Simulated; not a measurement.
# O2, PBE: a self-consistent calculation at fixed positions

Program: an electronic-structure code (development build), plane waves with its own PAW datasets. The system is an isolated atom, molecule or cluster in a periodic box.

## Input

Lengths are in Å, energies in eV and positions fractional. Keys for the starting density, mixing and convergence are left out.

```yaml
crystal:
  lattice:
    - [8.534261, 0.0, 0.0]
    - [0.0, 11.01124, 0.0]
    - [0.0, 0.0, 13.180714]
  atoms:
    - { symbol: O, position: [0.615545, 0.81942, 0.277122] }
    - { symbol: O, position: [0.647918, 0.793128, 0.377334] }
kpoints:
  mp_grid: { grid: [1, 1, 1], shift: [0.0, 0.0, 0.0] }
magnetization:
  spin_polarized: false
scf:
  occupations: { method: fermi_dirac, width: 0.1202 }
  lower_state_search: "off"
hamiltonian:
  pseudopotentials: { kind: paw }
  xc: pbe
basis:
  ecutwfc: 420
```

## Result

- Free energy: -1128.5018 eV per cell, -564.2509 eV per atom (its zero depends on the PAW datasets)
- Energy extrapolated to zero smearing: -1128.3352 eV per cell
- Valence electrons: 12
- k-points at the start of the run: 1
- Spin: not polarised

Electrons near each atom are the smooth valence density's integral over a sphere (radii in Å: O 0.95). The spheres may overlap, only waves up to 11 Å⁻¹ are summed, and the values aren't ionic charges.

| Atom | Electrons |
|---|---|
| O 1 | 5.45 |
| O 2 | 5.45 |

Long-wave Fourier components of the smooth valence density, as its integral over the cell times exp(-iG·r), in electrons:

| h k l | d, Å | Re | Im |
|---|---|---|---|
| 0 0 1 | 13.181 | -5.22 | -9.89 |
| 0 1 0 | 11.011 | 4.02 | 10.9 |
| 1 0 0 | 8.534 | -7.70 | 8.38 |
| 0 1 1 | 8.450 | 7.43 | -8.27 |
| 0 1 -1 | 8.450 | -10.4 | -1.38 |
| 1 0 1 | 7.164 | 9.92 | 2.62 |
| 1 0 -1 | 7.164 | -3.68 | -10.3 |
| 1 1 0 | 6.745 | -10.3 | -4.22 |
| 1 -1 0 | 6.745 | 4.99 | 9.73 |
| 0 0 2 | 6.590 | -5.06 | 7.38 |
| 1 1 1 | 6.005 | 0.98 | 10.3 |
| 1 1 -1 | 6.005 | 8.00 | -6.69 |
| 1 -1 1 | 6.005 | 5.50 | -7.84 |
| 1 -1 -1 | 6.005 | -10.8 | -0.12 |

This state isn't known to be the ground state.
